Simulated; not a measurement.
# HoBr6LiRb2, PBE: a self-consistent calculation at fixed positions

Program: an electronic-structure code (development build), plane waves with its own PAW datasets. The cell is a known structure type with other elements put in, then strained and with its atoms displaced. It was generated, and needn't be a real material.

## Input

Lengths are in Å, energies in eV and positions fractional. Keys for the starting density, mixing and convergence are left out.

```yaml
crystal:
  lattice:
    - [-0.144692, 7.678547, -0.149]
    - [7.37795, -0.144692, 0.074369]
    - [3.563347, 3.87368, -5.631082]
  atoms:
    - { symbol: Ho, position: [0.017089, 0.007397, 0.981575] }
    - { symbol: Br, position: [0.245535, 0.253696, 0.495651] }
    - { symbol: Br, position: [0.739824, 0.742472, 0.508399] }
    - { symbol: Li, position: [0.490139, 0.498049, 0.007618] }
    - { symbol: Br, position: [0.261897, 0.249611, 0.981382] }
    - { symbol: Br, position: [0.235173, 0.7563, 0.009562] }
    - { symbol: Br, position: [0.766819, 0.743947, 0.988538] }
    - { symbol: Br, position: [0.763038, 0.262785, 0.998641] }
    - { symbol: Rb, position: [0.749387, 0.243689, 0.509124] }
    - { symbol: Rb, position: [0.255715, 0.749566, 0.478627] }
kpoints:
  mp_grid: { grid: [3, 3, 3], shift: [0.5, 0.5, 0.0] }
magnetization:
  spin_polarized: false
scf:
  occupations: { method: fermi_dirac }
  lower_state_search: "off"
hamiltonian:
  pseudopotentials: { kind: paw }
  xc: pbe
basis:
  ecutwfc: 420
```

## Result

- Free energy: -34771.8855 eV per cell, -3477.1886 eV per atom (its zero depends on the PAW datasets)
- Energy extrapolated to zero smearing: -34771.4924 eV per cell
- Valence electrons: 84
- k-points at the start of the run: 14
- Spin: not polarised

Electrons near each atom are the smooth valence density's integral over a sphere (radii in Å: Ho 1.40, Br 1.40, Li 1.40, Rb 1.40). The spheres may overlap, only waves up to 11 Å⁻¹ are summed, and the values aren't ionic charges.

| Atom | Electrons |
|---|---|
| Ho 1 | 19.06 |
| Br 2 | 6.13 |
| Br 3 | 6.09 |
| Li 4 | 2.55 |
| Br 5 | 6.18 |
| Br 6 | 6.18 |
| Br 7 | 6.15 |
| Br 8 | 6.11 |
| Rb 9 | 7.43 |
| Rb 10 | 7.43 |

Long-wave Fourier components of the smooth valence density, as its integral over the cell times exp(-iG·r), in electrons:

| h k l | d, Å | Re | Im |
|---|---|---|---|
| 1 0 1 | 6.440 | 15.8 | 0.08 |
| 1 0 0 | 6.216 | 16.5 | -2.06 |
| 0 1 0 | 6.208 | 15.3 | -0.85 |
| 0 1 1 | 6.103 | 17.1 | 1.36 |
| 0 0 1 | 5.590 | 17.5 | 2.34 |
| 1 -1 0 | 5.419 | 17.4 | -2.00 |
| 1 1 1 | 5.218 | 17.2 | -1.82 |
| 1 -1 1 | 3.972 | 20.2 | 0.22 |
| 1 1 2 | 3.839 | 19.8 | -0.08 |
| 2 0 1 | 3.835 | 20.0 | 0.15 |
| 1 -1 -1 | 3.815 | 19.5 | -6.16 |
| 1 1 0 | 3.790 | 19.7 | -2.52 |
| 0 2 1 | 3.687 | 19.8 | 1.32 |
| 1 0 2 | 3.403 | 15.3 | 2.01 |

This state isn't known to be the ground state.
